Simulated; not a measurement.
# Sb2SrPd2, PBEsol: a self-consistent calculation at fixed positions

Program: an electronic-structure code (development build), plane waves with its own PAW datasets. The cell is a known structure type with other elements put in, at an estimated volume. It was generated, and needn't be a real material.

## Input

Lengths are in Å, energies in eV and positions fractional. Keys for the starting density, mixing and convergence are left out.

```yaml
crystal:
  lattice:
    - [0.0, 4.631875, 0.0]
    - [4.631875, 0.0, 0.0]
    - [2.315938, 2.315938, -5.306775]
  atoms:
    - { symbol: Sb, position: [0.375, 0.375, 0.25] }
    - { symbol: Sb, position: [0.625, 0.625, 0.75] }
    - { symbol: Sr, position: [0.0, 0.0, 0.0] }
    - { symbol: Pd, position: [0.75, 0.25, 0.5] }
    - { symbol: Pd, position: [0.25, 0.75, 0.5] }
kpoints:
  mp_grid: { grid: [4, 4, 4], shift: [0.0, 0.0, 0.5] }
magnetization:
  spin_polarized: false
scf:
  occupations: { method: fermi_dirac }
  lower_state_search: "off"
hamiltonian:
  pseudopotentials: { kind: paw }
  xc: pbesol
basis:
  ecutwfc: 420
```

## Result

- Free energy: -30125.3472 eV per cell, -6025.0694 eV per atom (its zero depends on the PAW datasets)
- Energy extrapolated to zero smearing: -30125.3151 eV per cell
- Valence electrons: 76
- k-points at the start of the run: 11
- Spin: not polarised

Electrons near each atom are the smooth valence density's integral over a sphere (radii in Å: Sb 1.40, Sr 1.40, Pd 1.40). The spheres may overlap, only waves up to 11 Å⁻¹ are summed, and the values aren't ionic charges.

| Atom | Electrons |
|---|---|
| Sb 1 | 13.31 |
| Sb 2 | 13.31 |
| Sr 3 | 8.02 |
| Pd 4 | 17.37 |
| Pd 5 | 17.37 |

Long-wave Fourier components of the smooth valence density, as its integral over the cell times exp(-iG·r), in electrons:

| h k l | d, Å | Re | Im |
|---|---|---|---|
| 0 0 1 | 5.307 | -23.7 | 0.00 |
| 0 1 0 | 4.245 | -9.41 | 0.00 |
| 0 1 1 | 4.245 | -9.41 | 0.00 |
| 1 0 0 | 4.245 | -9.41 | 0.00 |
| 1 0 1 | 4.245 | -9.41 | 0.00 |
| 1 1 1 | 3.275 | -0.86 | 0.00 |
| 1 -1 0 | 3.275 | -0.86 | 0.00 |
| 0 1 2 | 2.812 | 16.0 | 0.00 |
| 0 1 -1 | 2.812 | 16.0 | 0.00 |
| 1 0 2 | 2.812 | 16.0 | 0.00 |
| 1 0 -1 | 2.812 | 16.0 | 0.00 |
| 1 1 0 | 2.787 | 26.1 | 0.00 |
| 1 1 2 | 2.787 | 26.1 | 0.00 |
| 1 -1 1 | 2.787 | 26.1 | 0.00 |

This state isn't known to be the ground state.
